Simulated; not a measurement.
# Ba2Cr2S4Mg2In2, a composed functional: a self-consistent calculation at fixed positions

Program: an electronic-structure code (development build), plane waves with its own PAW datasets. The cell is a stack of two films. It was generated, and needn't be a real material.

## Input

Lengths are in Å, energies in eV and positions fractional. Keys for the starting density, mixing and convergence are left out.

```yaml
crystal:
  lattice:
    - [4.370384, 0.021663, 0.036551]
    - [0.02347, 4.772332, 0.130848]
    - [0.122093, 0.403428, 14.534664]
  atoms:
    - { symbol: Ba, position: [0.782409, 0.067444, 0.075475] }
    - { symbol: Ba, position: [0.271766, 0.572274, 0.306954] }
    - { symbol: Cr, position: [0.275193, 0.559371, 0.579672], spin: 3.0 }
    - { symbol: Cr, position: [0.775488, 0.064862, 0.459596], spin: -3.0 }
    - { symbol: S, position: [0.262928, 0.070389, 0.556845] }
    - { symbol: S, position: [0.774999, 0.565504, 0.486914] }
    - { symbol: S, position: [0.29252, 0.567557, 0.095942] }
    - { symbol: S, position: [0.785003, 0.064374, 0.295772] }
    - { symbol: Mg, position: [0.316493, 0.415958, 0.900264] }
    - { symbol: Mg, position: [0.318725, 0.915007, 0.745866] }
    - { symbol: In, position: [0.828885, 0.425127, 0.744371] }
    - { symbol: In, position: [0.815057, 0.915522, 0.898732] }
kpoints:
  mp_grid: { grid: [4, 4, 2], shift: [0.5, 0.5, 0.5] }
magnetization:
  spin_polarized: true
scf:
  occupations: { method: fermi_dirac, width: 0.0335 }
hamiltonian:
  pseudopotentials: { kind: paw }
  xc:
    exchange: { pbe: { weight: 1.0, kappa: 0.692, mu: 0.1015 } }
    correlation: pbe
basis:
  ecutwfc: 420
```

## Result

- Free energy: -36649.9743 eV per cell, -3054.1645 eV per atom (its zero depends on the PAW datasets)
- Energy extrapolated to zero smearing: -36649.9669 eV per cell
- Valence electrons: 118
- k-points at the start of the run: 16
- Spin: collinear
- Total spin moment of the cell: about 0.1 μB

Electrons near each atom are the smooth valence density's integral over a sphere (radii in Å: Ba 1.40, Cr 1.40, S 1.32, Mg 1.40, In 1.40). The spheres may overlap, only waves up to 11 Å⁻¹ are summed, and the values aren't ionic charges. The spin moments are the program's own, from other spheres that don't overlap.

| Atom | Electrons | Spin moment, μB |
|---|---|---|
| Ba 1 | 7.43 | 0.00 |
| Ba 2 | 7.34 | -0.01 |
| Cr 3 | 13.08 | 3.18 |
| Cr 4 | 13.16 | -3.05 |
| S 5 | 5.36 | 0.01 |
| S 6 | 5.38 | 0.02 |
| S 7 | 5.22 | -0.01 |
| S 8 | 5.31 | 0.01 |
| Mg 9 | 8.78 | -0.01 |
| Mg 10 | 8.80 | -0.01 |
| In 11 | 11.39 | -0.01 |
| In 12 | 11.56 | 0.00 |

Long-wave Fourier components of the smooth valence density, as its integral over the cell times exp(-iG·r), in electrons:

| h k l | d, Å | Re | Im |
|---|---|---|---|
| 0 0 1 | 14.517 | -10.9 | 18.3 |
| 0 0 2 | 7.258 | 8.88 | 8.07 |
| 0 0 3 | 4.839 | -11.1 | 0.87 |
| 0 1 0 | 4.767 | -0.43 | 0.39 |
| 0 1 1 | 4.604 | 1.18 | -5.65 |
| 0 1 -1 | 4.457 | 4.92 | 6.36 |
| 1 0 0 | 4.370 | 2.36 | 2.74 |
| 1 0 1 | 4.203 | 6.61 | 2.20 |
| 1 0 -1 | 4.165 | -6.70 | 2.07 |
| 0 1 2 | 4.089 | 8.74 | 8.44 |
| 0 1 -2 | 3.887 | 3.54 | -12.4 |
| 1 0 2 | 3.771 | -16.0 | 8.75 |
| 1 0 -2 | 3.717 | 15.9 | 2.90 |
| 0 0 4 | 3.629 | 5.62 | -5.91 |

This state isn't known to be the ground state.
